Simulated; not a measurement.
# TaGe2, PBE: a self-consistent calculation at fixed positions

Program: an electronic-structure code (development build), plane waves with its own PAW datasets. The cell is a known structure type with other elements put in, then strained and with its atoms displaced. It was generated, and needn't be a real material.

## Input

Lengths are in Å, energies in eV and positions fractional. Keys for the starting density, mixing and convergence are left out.

```yaml
crystal:
  lattice:
    - [3.572463, 0.014366, -0.029603]
    - [-1.77379, 3.191537, -0.02639]
    - [-0.031538, -0.050672, 3.902176]
  atoms:
    - { symbol: Ta, position: [0.023089, 0.039946, 0.019319] }
    - { symbol: Ge, position: [0.36027, 0.652592, 0.538514] }
    - { symbol: Ge, position: [0.683568, 0.344096, 0.517834] }
kpoints:
  mp_grid: { grid: [6, 6, 5], shift: [0.0, 0.5, 0.0] }
magnetization:
  spin_polarized: false
scf:
  occupations: { method: fermi_dirac }
  lower_state_search: "off"
hamiltonian:
  pseudopotentials: { kind: paw }
  xc: pbe
basis:
  ecutwfc: 420
```

## Result

- Free energy: -18516.6891 eV per cell, -6172.2297 eV per atom (its zero depends on the PAW datasets)
- Energy extrapolated to zero smearing: -18516.6565 eV per cell
- Valence electrons: 41
- k-points at the start of the run: 90
- Spin: not polarised

Electrons near each atom are the smooth valence density's integral over a sphere (radii in Å: Ta 1.40, Ge 1.40). The spheres may overlap, only waves up to 11 Å⁻¹ are summed, and the values aren't ionic charges.

| Atom | Electrons |
|---|---|
| Ta 1 | 11.18 |
| Ge 2 | 14.30 |
| Ge 3 | 14.29 |

Long-wave Fourier components of the smooth valence density, as its integral over the cell times exp(-iG·r), in electrons:

| h k l | d, Å | Re | Im |
|---|---|---|---|
| 0 0 1 | 3.901 | -13.2 | 2.85 |
| 0 1 0 | 3.198 | -4.54 | -1.92 |
| 1 0 0 | 3.129 | -3.55 | 0.44 |
| 1 -1 0 | 3.109 | -1.05 | 1.94 |
| 0 1 -1 | 2.505 | 15.6 | 1.32 |
| 1 0 -1 | 2.473 | 13.1 | 0.19 |
| 0 1 1 | 2.442 | 13.2 | -3.24 |
| 1 -1 -1 | 2.433 | 12.6 | 1.32 |
| 1 -1 1 | 2.429 | 10.3 | -1.89 |
| 1 0 1 | 2.409 | 13.9 | -4.29 |
| 0 0 2 | 1.950 | 16.4 | -5.69 |
| 1 1 0 | 1.837 | 16.1 | -2.83 |
| 1 -2 0 | 1.825 | 15.7 | -1.09 |
| 2 -1 0 | 1.786 | 15.2 | -3.78 |

This state isn't known to be the ground state.
